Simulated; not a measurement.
# Pd2ZnSnS4, a composed functional: a self-consistent calculation at fixed positions

Program: an electronic-structure code (development build), plane waves with its own PAW datasets. The cell is a known structure type with other elements put in, at an estimated volume. It was generated, and needn't be a real material.

## Input

Lengths are in Å, energies in eV and positions fractional. Keys for the starting density, mixing and convergence are left out.

```yaml
crystal:
  lattice:
    - [0.0, 5.40715837, 0.0]
    - [5.40715837, 0.0, 0.0]
    - [2.70357869, 2.70357869, -5.39780495]
  atoms:
    - { symbol: Pd, position: [0.0, 0.0, 0.0] }
    - { symbol: Pd, position: [0.75, 0.25, 0.5] }
    - { symbol: Zn, position: [0.25, 0.75, 0.5] }
    - { symbol: Sn, position: [0.5, 0.5, 0.0] }
    - { symbol: S, position: [0.37161, 0.88441, 0.74358] }
    - { symbol: S, position: [0.11559, 0.11519, 0.25642] }
    - { symbol: S, position: [0.88481, 0.37201, 0.74358] }
    - { symbol: S, position: [0.62799, 0.62839, 0.25642] }
kpoints:
  mp_grid: { grid: [4, 4, 4], shift: [0.0, 0.0, 0.0] }
magnetization:
  spin_polarized: false
scf:
  occupations: { method: fermi_dirac }
  lower_state_search: "off"
hamiltonian:
  pseudopotentials: { kind: paw }
  xc: { exchange: rpbe, correlation: pbe }
basis:
  ecutwfc: 420
```

## Result

- Free energy: -26942.1964 eV per cell, -3367.7746 eV per atom (its zero depends on the PAW datasets)
- Energy extrapolated to zero smearing: -26942.1095 eV per cell
- Valence electrons: 86
- k-points at the start of the run: 14
- Spin: not polarised

Electrons near each atom are the smooth valence density's integral over a sphere (radii in Å: Pd 1.40, Zn 1.40, Sn 1.40, S 1.32). The spheres may overlap, only waves up to 11 Å⁻¹ are summed, and the values aren't ionic charges.

| Atom | Electrons |
|---|---|
| Pd 1 | 17.56 |
| Pd 2 | 17.56 |
| Zn 3 | 11.53 |
| Sn 4 | 12.45 |
| S 5 | 5.59 |
| S 6 | 5.59 |
| S 7 | 5.59 |
| S 8 | 5.59 |

Long-wave Fourier components of the smooth valence density, as its integral over the cell times exp(-iG·r), in electrons:

| h k l | d, Å | Re | Im |
|---|---|---|---|
| 0 0 1 | 5.398 | 0.15 | 0.00 |
| 0 1 0 | 4.835 | 4.65 | -4.84 |
| 0 1 1 | 4.835 | 4.65 | 4.84 |
| 1 0 0 | 4.835 | 4.65 | 4.84 |
| 1 0 1 | 4.835 | 4.65 | -4.84 |
| 1 1 1 | 3.823 | 0.20 | 0.00 |
| 1 -1 0 | 3.823 | 0.20 | 0.00 |
| 1 1 0 | 3.120 | 40.9 | -11.1 |
| 1 1 2 | 3.120 | 40.9 | 11.1 |
| 1 -1 1 | 3.120 | 40.9 | -11.1 |
| 1 -1 -1 | 3.120 | 40.9 | 11.1 |
| 0 1 2 | 2.996 | 3.30 | -3.26 |
| 0 1 -1 | 2.996 | 3.30 | 3.26 |
| 1 0 2 | 2.996 | 3.30 | 3.26 |

This state isn't known to be the ground state.
